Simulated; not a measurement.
# S6O2N4, PBE: a self-consistent calculation at fixed positions

Program: an electronic-structure code (development build), plane waves with its own PAW datasets. The cell matches entry 7005890 of the Crystallography Open Database, at 1.042 times its volume per atom.

## Input

Lengths are in Å, energies in eV and positions fractional. Keys for the starting density, mixing and convergence are left out.

```yaml
crystal:
  lattice:
    - [3.860973, 4.678584, 0.0]
    - [3.860973, -4.678584, 0.0]
    - [3.124129, 0.0, -6.428172]
  atoms:
    - { symbol: S, position: [0.43921, 0.26627, 0.79148] }
    - { symbol: S, position: [0.26627, 0.43921, 0.29148] }
    - { symbol: O, position: [0.21939, 0.17341, 0.9832] }
    - { symbol: O, position: [0.17341, 0.21939, 0.4832] }
    - { symbol: S, position: [0.44613, 0.96119, 0.67191] }
    - { symbol: S, position: [0.96119, 0.44613, 0.17191] }
    - { symbol: "N", position: [0.60669, 0.83671, 0.8006] }
    - { symbol: "N", position: [0.83671, 0.60669, 0.3006] }
    - { symbol: S, position: [0.74182, 0.99412, 0.90207] }
    - { symbol: S, position: [0.99412, 0.74182, 0.40207] }
    - { symbol: "N", position: [0.67724, 0.24376, 0.8605] }
    - { symbol: "N", position: [0.24376, 0.67724, 0.3605] }
kpoints:
  mp_grid: { grid: [3, 3, 3], shift: [0.0, 0.0, 0.5] }
magnetization:
  spin_polarized: false
scf:
  occupations: { method: fermi_dirac }
  lower_state_search: "off"
hamiltonian:
  pseudopotentials: { kind: paw }
  xc: pbe
basis:
  ecutwfc: 420
```

## Result

- Free energy: -8076.5528 eV per cell, -673.0461 eV per atom (its zero depends on the PAW datasets)
- Energy extrapolated to zero smearing: -8076.5528 eV per cell
- Valence electrons: 68
- k-points at the start of the run: 10
- Spin: not polarised

Electrons near each atom are the smooth valence density's integral over a sphere (radii in Å: S 1.32, O 0.95, N 1.02). The spheres may overlap, only waves up to 11 Å⁻¹ are summed, and the values aren't ionic charges.

| Atom | Electrons |
|---|---|
| S 1 | 6.81 |
| S 2 | 6.81 |
| O 3 | 5.82 |
| O 4 | 5.82 |
| S 5 | 5.65 |
| S 6 | 5.65 |
| N 7 | 5.16 |
| N 8 | 5.16 |
| S 9 | 6.36 |
| S 10 | 6.36 |
| N 11 | 5.19 |
| N 12 | 5.19 |

Long-wave Fourier components of the smooth valence density, as its integral over the cell times exp(-iG·r), in electrons:

| h k l | d, Å | Re | Im |
|---|---|---|---|
| 0 1 0 | 5.577 | 0.37 | -6.12 |
| 1 0 0 | 5.577 | 0.37 | -6.12 |
| 0 1 1 | 5.215 | 13.4 | 10.9 |
| 1 0 1 | 5.215 | -13.4 | -10.9 |
| 1 -1 0 | 4.679 | -1.04 | 0.00 |
| 1 -1 1 | 3.783 | -2.10 | 1.75 |
| 1 -1 -1 | 3.783 | 2.10 | 1.75 |
| 0 1 -1 | 3.629 | -2.29 | -23.7 |
| 1 0 -1 | 3.629 | 2.29 | 23.7 |
| 1 1 0 | 3.473 | -15.0 | 3.24 |
| 0 1 2 | 3.337 | 5.35 | -8.55 |
| 1 0 2 | 3.337 | 5.35 | -8.55 |
| 0 0 2 | 3.214 | -3.86 | 16.0 |
| 1 1 2 | 3.140 | -9.47 | -1.86 |

This state isn't known to be the ground state.
